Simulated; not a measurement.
# Si2Ni2Yb, RPBE: a self-consistent calculation at fixed positions

Program: an electronic-structure code (development build), plane waves with its own PAW datasets. The cell is a known structure type with other elements put in, at an estimated volume. It was generated, and needn't be a real material.

## Input

Lengths are in Å, energies in eV and positions fractional. Keys for the starting density, mixing and convergence are left out.

```yaml
crystal:
  lattice:
    - [0.0, 3.89483266, 0.0]
    - [3.89483266, 0.0, 0.0]
    - [1.94741633, 1.94741633, -4.73513899]
  atoms:
    - { symbol: Si, position: [0.375, 0.375, 0.25] }
    - { symbol: Si, position: [0.625, 0.625, 0.75] }
    - { symbol: Ni, position: [0.75, 0.25, 0.5] }
    - { symbol: Ni, position: [0.25, 0.75, 0.5] }
    - { symbol: Yb, position: [0.0, 0.0, 0.0] }
kpoints:
  mp_grid: { grid: [5, 5, 4], shift: [0.0, 0.0, 0.0] }
magnetization:
  spin_polarized: false
scf:
  occupations: { method: fermi_dirac, width: 0.0269 }
  lower_state_search: "off"
hamiltonian:
  pseudopotentials: { kind: paw }
  xc: rpbe
basis:
  ecutwfc: 420
```

## Result

- Free energy: -26777.7961 eV per cell, -5355.5592 eV per atom (its zero depends on the PAW datasets)
- Energy extrapolated to zero smearing: -26777.7881 eV per cell
- Valence electrons: 68
- k-points at the start of the run: 33
- Spin: not polarised

Electrons near each atom are the smooth valence density's integral over a sphere (radii in Å: Si 1.40, Ni 1.38, Yb 1.40). The spheres may overlap, only waves up to 11 Å⁻¹ are summed, and the values aren't ionic charges.

| Atom | Electrons |
|---|---|
| Si 1 | 3.84 |
| Si 2 | 3.84 |
| Ni 3 | 18.13 |
| Ni 4 | 18.13 |
| Yb 5 | 22.14 |

Long-wave Fourier components of the smooth valence density, as its integral over the cell times exp(-iG·r), in electrons:

| h k l | d, Å | Re | Im |
|---|---|---|---|
| 0 0 1 | 4.735 | -11.8 | 0.00 |
| 0 1 0 | 3.602 | 15.7 | 0.00 |
| 0 1 1 | 3.602 | 15.7 | 0.00 |
| 1 0 0 | 3.602 | 15.7 | 0.00 |
| 1 0 1 | 3.602 | 15.7 | 0.00 |
| 1 1 1 | 2.754 | -8.91 | 0.00 |
| 1 -1 0 | 2.754 | -8.91 | 0.00 |
| 0 1 2 | 2.452 | 15.0 | 0.00 |
| 0 1 -1 | 2.452 | 15.0 | 0.00 |
| 1 0 2 | 2.452 | 15.0 | 0.00 |
| 1 0 -1 | 2.452 | 15.0 | 0.00 |
| 1 1 0 | 2.381 | 37.8 | 0.00 |
| 1 1 2 | 2.381 | 37.8 | 0.00 |
| 1 -1 1 | 2.381 | 37.8 | 0.00 |

This state isn't known to be the ground state.
